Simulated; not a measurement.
# AlPO7TiLa, PBE: a self-consistent calculation at fixed positions

Program: an electronic-structure code (development build), plane waves with its own PAW datasets. The cell is a stack of two films. It was generated, and needn't be a real material.

## Input

Lengths are in Å, energies in eV and positions fractional. Keys for the starting density, mixing and convergence are left out.

```yaml
crystal:
  lattice:
    - [3.892155, -0.074975, 0.064738]
    - [-0.168704, 3.924224, 0.082971]
    - [0.120535, 0.153493, 7.053396]
  atoms:
    - { symbol: Al, position: [0.339003, 0.957079, 0.085109] }
    - { symbol: P, position: [0.832497, 0.45876, 0.258016] }
    - { symbol: O, position: [0.026423, 0.62422, 0.088415] }
    - { symbol: O, position: [0.638315, 0.287442, 0.084801] }
    - { symbol: O, position: [0.110756, 0.145128, 0.25685] }
    - { symbol: O, position: [0.556851, 0.759685, 0.260706] }
    - { symbol: O, position: [0.637305, 0.411035, 0.554412] }
    - { symbol: O, position: [0.641594, 0.903666, 0.825769] }
    - { symbol: O, position: [0.116098, 0.903702, 0.554765] }
    - { symbol: Ti, position: [0.629609, 0.899717, 0.565675], spin: -1.54 }
    - { symbol: La, position: [0.129315, 0.397571, 0.83067] }
kpoints:
  mp_grid: { grid: [5, 5, 3], shift: [0.0, 0.0, 0.0] }
magnetization:
  spin_polarized: true
scf:
  occupations: { method: tetrahedron }
  lower_state_search: "off"
hamiltonian:
  pseudopotentials: { kind: paw }
  xc: pbe
basis:
  ecutwfc: 420
```

## Result

- Free energy: -14017.5774 eV per cell, -1274.3252 eV per atom (its zero depends on the PAW datasets)
- Valence electrons: 73
- Spin: collinear
- Total spin moment of the cell: about -0.9 μB

Electrons near each atom are the smooth valence density's integral over a sphere (radii in Å: Al 1.40, P 1.39, O 0.95, Ti 1.40, La 1.40). The spheres may overlap, only waves up to 11 Å⁻¹ are summed, and the values aren't ionic charges. The spin moments are the program's own, from other spheres that don't overlap.

| Atom | Electrons | Spin moment, μB |
|---|---|---|
| Al 1 | 5.43 | -0.01 |
| P 2 | 8.69 | -0.07 |
| O 3 | 6.22 | -0.01 |
| O 4 | 6.06 | -0.01 |
| O 5 | 5.90 | -0.08 |
| O 6 | 5.98 | -0.04 |
| O 7 | 5.72 | -0.04 |
| O 8 | 5.73 | -0.01 |
| O 9 | 5.70 | 0.00 |
| Ti 10 | 12.10 | -0.12 |
| La 11 | 8.44 | -0.04 |

Long-wave Fourier components of the smooth valence density, as its integral over the cell times exp(-iG·r), in electrons:

| h k l | d, Å | Re | Im |
|---|---|---|---|
| 0 0 1 | 7.045 | -2.85 | -1.59 |
| 0 1 0 | 3.917 | 3.60 | 3.97 |
| 1 0 0 | 3.884 | -3.07 | 9.18 |
| 0 0 2 | 3.523 | 0.55 | -12.0 |
| 0 1 1 | 3.490 | -11.1 | -2.59 |
| 1 0 1 | 3.454 | 4.67 | -6.39 |
| 0 1 -1 | 3.361 | -7.21 | -9.02 |
| 1 0 -1 | 3.350 | 7.10 | -0.96 |
| 1 -1 0 | 2.850 | -1.76 | 4.25 |
| 0 1 2 | 2.679 | 1.02 | 1.19 |
| 1 1 0 | 2.675 | -6.54 | -2.85 |
| 1 0 2 | 2.657 | 3.23 | 5.71 |
| 1 -1 -1 | 2.647 | -1.17 | 1.55 |
| 1 -1 1 | 2.636 | -11.7 | -1.98 |

This state isn't known to be the ground state.
